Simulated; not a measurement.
# GeLa2H2, B3LYP: a self-consistent calculation at fixed positions

Program: an electronic-structure code (development build), plane waves with its own PAW datasets. The cell is a known structure type with other elements put in, then strained and with its atoms displaced. It was generated, and needn't be a real material.

## Input

Lengths are in Å, energies in eV and positions fractional. Keys for the starting density, mixing and convergence are left out.

```yaml
crystal:
  lattice:
    - [1.84697, 3.175093, -0.015074]
    - [-1.783843, 3.138647, 0.011791]
    - [-1.870251, 1.029452, 8.82698]
  atoms:
    - { symbol: Ge, position: [0.079423, 0.967843, 0.001273] }
    - { symbol: La, position: [0.381346, 0.248411, 0.159561] }
    - { symbol: La, position: [0.582028, 0.815009, 0.856232] }
    - { symbol: H, position: [0.801206, 0.358274, 0.367932] }
    - { symbol: H, position: [0.254392, 0.596881, 0.662175] }
kpoints:
  mp_grid: { grid: [4, 4, 1], shift: [0, 0, 0] }
magnetization:
  spin_polarized: false
scf:
  occupations: { method: fermi_dirac, width: 0.0471 }
hamiltonian:
  pseudopotentials: { kind: paw }
  xc: b3lyp
basis:
  ecutwfc: 420
```

## Result

The hybrid ran on the mesh above. Its free energy and density were then corrected to a 6×6×2 mesh, by adding the change that a BLYP run showed between the two meshes.

- Free energy: -16858.8729 eV per cell, -3371.7746 eV per atom (its zero depends on the PAW datasets)
- Valence electrons: 38
- k-points at the start of the run: 10
- Spin: not polarised

Electrons near each atom are the smooth valence density's integral over a sphere (radii in Å: Ge 1.40, La 1.40, H 0.66). The spheres may overlap, only waves up to 11 Å⁻¹ are summed, and the values aren't ionic charges.

| Atom | Electrons |
|---|---|
| Ge 1 | 14.62 |
| La 2 | 8.67 |
| La 3 | 8.83 |
| H 4 | 0.58 |
| H 5 | 0.59 |

Long-wave Fourier components of the smooth valence density, as its integral over the cell times exp(-iG·r), in electrons:

| h k l | d, Å | Re | Im |
|---|---|---|---|
| 0 0 1 | 8.813 | 23.2 | -0.53 |
| 0 0 2 | 4.407 | 7.15 | 0.35 |
| 1 0 0 | 3.147 | 2.08 | -5.81 |
| 1 1 0 | 3.134 | 4.10 | -2.46 |
| 0 1 1 | 3.103 | 4.05 | 3.42 |
| 1 0 -1 | 3.096 | 7.47 | -4.73 |
| 1 1 1 | 3.070 | 8.77 | -2.93 |
| 0 1 0 | 3.028 | 10.1 | 1.60 |
| 0 0 3 | 2.938 | 3.62 | 0.50 |
| 1 1 -1 | 2.849 | 2.48 | -2.45 |
| 1 0 1 | 2.847 | 2.39 | -5.47 |
| 0 1 2 | 2.835 | 3.71 | 3.90 |
| 1 0 -2 | 2.738 | 15.0 | -3.28 |
| 1 1 2 | 2.709 | 15.3 | -4.14 |

This state isn't known to be the ground state.
